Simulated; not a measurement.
# Ba2Ga6Bi2, PBE: a self-consistent calculation at fixed positions

Program: an electronic-structure code (development build), plane waves with its own PAW datasets. The cell is a known structure type with other elements put in, then strained and with its atoms displaced. It was generated, and needn't be a real material.

## Input

Lengths are in Å, energies in eV and positions fractional. Keys for the starting density, mixing and convergence are left out.

```yaml
crystal:
  lattice:
    - [3.348923, 3.350539, 4.730121]
    - [3.350294, -3.355211, 4.732457]
    - [3.404901, 3.353829, -4.738218]
  atoms:
    - { symbol: Ba, position: [0.25207, 0.511455, 0.262168] }
    - { symbol: Ba, position: [0.750234, 0.485676, 0.738003] }
    - { symbol: Ga, position: [0.257575, 0.06836, 0.807195] }
    - { symbol: Ga, position: [0.73442, 0.93893, 0.192398] }
    - { symbol: Bi, position: [0.988991, 0.008807, 0.016137] }
    - { symbol: Ga, position: [0.214297, 0.002816, 0.294689] }
    - { symbol: Ga, position: [0.284136, 0.489679, 0.703647] }
    - { symbol: Ga, position: [0.78456, 0.997923, 0.704604] }
    - { symbol: Ga, position: [0.711139, 0.517406, 0.29577] }
    - { symbol: Bi, position: [0.495362, 0.017359, 0.508143] }
kpoints:
  mp_grid: { grid: [4, 4, 3], shift: [0.0, 0.0, 0.0] }
magnetization:
  spin_polarized: false
scf:
  occupations: { method: gaussian, width: 0.0133 }
  lower_state_search: "off"
hamiltonian:
  pseudopotentials: { kind: paw }
  xc: pbe
basis:
  ecutwfc: 420
```

## Result

- Free energy: -59377.6874 eV per cell, -5937.7687 eV per atom (its zero depends on the PAW datasets)
- Energy extrapolated to zero smearing: -59377.6871 eV per cell
- Valence electrons: 128
- k-points at the start of the run: 26
- Spin: not polarised

Electrons near each atom are the smooth valence density's integral over a sphere (radii in Å: Ba 1.40, Ga 1.40, Bi 1.40). The spheres may overlap, only waves up to 11 Å⁻¹ are summed, and the values aren't ionic charges.

| Atom | Electrons |
|---|---|
| Ba 1 | 7.51 |
| Ba 2 | 7.51 |
| Ga 3 | 12.33 |
| Ga 4 | 12.46 |
| Bi 5 | 13.42 |
| Ga 6 | 12.41 |
| Ga 7 | 12.46 |
| Ga 8 | 12.39 |
| Ga 9 | 12.37 |
| Bi 10 | 13.71 |

Long-wave Fourier components of the smooth valence density, as its integral over the cell times exp(-iG·r), in electrons:

| h k l | d, Å | Re | Im |
|---|---|---|---|
| 0 0 1 | 5.517 | -5.97 | -0.62 |
| 1 1 0 | 5.481 | -1.38 | 1.07 |
| 0 1 -1 | 5.474 | -2.55 | 1.18 |
| 1 0 0 | 5.471 | -1.94 | 0.38 |
| 0 1 0 | 4.760 | 30.2 | -1.97 |
| 1 0 1 | 4.758 | 29.9 | 0.27 |
| 1 1 -1 | 4.734 | 27.4 | 0.70 |
| 1 1 1 | 3.377 | 0.21 | -1.84 |
| 0 1 -2 | 3.365 | 7.98 | 1.46 |
| 1 0 -1 | 3.364 | 7.35 | 1.52 |
| 1 -1 1 | 3.353 | 6.50 | 0.88 |
| 1 2 -1 | 3.349 | 7.98 | 0.29 |
| 2 1 0 | 3.347 | 9.68 | -0.17 |
| 0 1 1 | 2.879 | 14.6 | -0.36 |

This state isn't known to be the ground state.
